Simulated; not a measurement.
# Ta2O7K2Sr, a composed functional: a self-consistent calculation at fixed positions

Program: an electronic-structure code (development build), plane waves with its own PAW datasets. The cell is a slab in vacuum. It was generated, and needn't be a real material.

## Input

Lengths are in Å, energies in eV and positions fractional. Keys for the starting density, mixing and convergence are left out.

```yaml
crystal:
  lattice:
    - [5.705571, 0.0, 0.0]
    - [2.564265, -11.500997, 0.0]
    - [0.0, 0.0, 18.4701235]
  atoms:
    - { symbol: Ta, position: [0.477692, 0.804869, 0.46181296] }
    - { symbol: Ta, position: [0.285868, 0.194864, 0.46426158] }
    - { symbol: O, position: [0.188542, 0.355439, 0.46095903] }
    - { symbol: O, position: [0.548225, 0.642238, 0.46252446] }
    - { symbol: O, position: [0.366009, 0.001483, 0.46516623] }
    - { symbol: O, position: [0.041065, 0.171534, 0.53591922] }
    - { symbol: O, position: [0.545755, 0.169156, 0.53443314] }
    - { symbol: O, position: [0.22007, 0.821584, 0.53379709] }
    - { symbol: O, position: [0.711527, 0.829526, 0.53979734] }
    - { symbol: K, position: [0.683181, 0.383421, 0.46513502] }
    - { symbol: K, position: [0.079353, 0.612133, 0.46020266] }
    - { symbol: Sr, position: [0.883906, 0.993782, 0.46155737] }
kpoints:
  mp_grid: { grid: [3, 2, 1], shift: [0.0, 0.0, 0.0] }
magnetization:
  spin_polarized: false
scf:
  occupations: { method: fermi_dirac, width: 0.0848 }
  lower_state_search: "off"
hamiltonian:
  pseudopotentials: { kind: paw }
  xc: { exchange: r2scan, correlation: pbesol }
efield:
  axis: 3
  dipole_correction: true
basis:
  ecutwfc: 500
```

## Result

- Free energy: -30557.5688 eV per cell, -2546.4641 eV per atom (its zero depends on the PAW datasets)
- Energy extrapolated to zero smearing: -30557.5645 eV per cell
- Valence electrons: 96
- k-points at the start of the run: 4
- Spin: not polarised

Electrons near each atom are the smooth valence density's integral over a sphere (radii in Å: Ta 1.40, O 0.95, K 1.40, Sr 1.40). The spheres may overlap, only waves up to 11 Å⁻¹ are summed, and the values aren't ionic charges.

| Atom | Electrons |
|---|---|
| Ta 1 | 11.51 |
| Ta 2 | 11.63 |
| O 3 | 5.72 |
| O 4 | 5.69 |
| O 5 | 5.58 |
| O 6 | 5.53 |
| O 7 | 5.56 |
| O 8 | 5.54 |
| O 9 | 5.50 |
| K 10 | 7.81 |
| K 11 | 7.81 |
| Sr 12 | 7.93 |

Long-wave Fourier components of the smooth valence density, as the integral over the cell of the density times exp(-iG·r), in electrons:

| h k l | d, Å | Re | Im |
|---|---|---|---|
| 0 0 1 | 18.470 | -92.0 | -10.5 |
| 0 1 0 | 11.501 | 14.5 | 0.21 |
| 0 1 1 | 9.763 | -13.7 | 2.00 |
| 0 1 -1 | 9.763 | -14.1 | -2.21 |
| 0 0 2 | 9.235 | 81.0 | 19.2 |
| 0 1 2 | 7.201 | 12.0 | -4.29 |
| 0 1 -2 | 7.201 | 12.6 | 3.94 |
| 0 0 3 | 6.157 | -64.9 | -25.1 |
| 0 2 0 | 5.750 | -16.1 | 0.11 |
| 1 0 0 | 5.569 | -10.8 | -11.1 |
| 1 1 0 | 5.504 | -10.0 | -10.3 |
| 0 2 1 | 5.490 | 15.6 | -2.40 |
| 0 2 -1 | 5.490 | 15.5 | 2.22 |
| 0 1 3 | 5.428 | -9.66 | 6.39 |

This state isn't known to be the ground state.
